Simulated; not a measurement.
# F4Tl2Co2, a composed functional: a self-consistent calculation at fixed positions

Program: an electronic-structure code (development build), plane waves with its own PAW datasets. The cell is a known structure type with other elements put in, at an estimated volume. It was generated, and needn't be a real material.

## Input

Lengths are in Å, energies in eV and positions fractional. Keys for the starting density, mixing and convergence are left out.

```yaml
crystal:
  lattice:
    - [2.78354239, 4.82123281, 0.0]
    - [-2.78354239, 4.82123281, 0.0]
    - [-2.78354239, 1.60707423, 4.78360251]
  atoms:
    - { symbol: F, position: [0.5, 0.5, 0.0] }
    - { symbol: F, position: [0.0, 0.5, 0.0] }
    - { symbol: F, position: [0.5, 0.0, 0.0] }
    - { symbol: F, position: [0.5, 0.0, 0.5] }
    - { symbol: Tl, position: [0.123, 0.754, 0.369] }
    - { symbol: Tl, position: [0.877, 0.246, 0.631] }
    - { symbol: Co, position: [0.381, 0.238, 0.143] }
    - { symbol: Co, position: [0.619, 0.762, 0.857] }
kpoints:
  mp_grid: { grid: [4, 5, 4], shift: [0.0, 0.5, 0.0] }
magnetization:
  spin_polarized: false
scf:
  occupations: { method: fermi_dirac, width: 0.0625 }
  lower_state_search: "off"
hamiltonian:
  pseudopotentials: { kind: paw }
  xc: { exchange: rpbe, correlation: lyp }
basis:
  ecutwfc: 420
```

## Result

- Free energy: -36390.0801 eV per cell, -4548.7600 eV per atom (its zero depends on the PAW datasets)
- Energy extrapolated to zero smearing: -36390.0307 eV per cell
- Valence electrons: 88
- k-points at the start of the run: 42
- Spin: not polarised

Electrons near each atom are the smooth valence density's integral over a sphere (radii in Å: F 0.96, Tl 1.40, Co 1.39). The spheres may overlap, only waves up to 11 Å⁻¹ are summed, and the values aren't ionic charges.

| Atom | Electrons |
|---|---|
| F 1 | 6.87 |
| F 2 | 6.87 |
| F 3 | 6.87 |
| F 4 | 6.90 |
| Tl 5 | 11.18 |
| Tl 6 | 11.18 |
| Co 7 | 18.68 |
| Co 8 | 18.68 |

Long-wave Fourier components of the smooth valence density, as its integral over the cell times exp(-iG·r), in electrons:

| h k l | d, Å | Re | Im |
|---|---|---|---|
| 0 0 1 | 4.784 | 17.8 | 0.00 |
| 0 1 1 | 4.570 | -20.3 | 0.00 |
| 1 0 0 | 4.570 | -20.3 | 0.00 |
| 1 1 0 | 4.570 | -20.3 | 0.00 |
| 0 1 0 | 4.002 | 2.56 | 0.00 |
| 1 0 -1 | 4.002 | 2.56 | 0.00 |
| 1 1 1 | 4.002 | 2.56 | 0.00 |
| 1 1 -1 | 2.878 | -37.6 | 0.00 |
| 0 1 2 | 2.878 | -37.6 | 0.00 |
| 1 0 1 | 2.878 | -37.5 | 0.00 |
| 2 1 0 | 2.784 | 36.8 | 0.00 |
| 1 2 1 | 2.784 | 36.8 | 0.00 |
| 1 -1 -1 | 2.784 | 36.8 | 0.00 |
| 0 1 -1 | 2.466 | 0.88 | 0.00 |

This state isn't known to be the ground state.
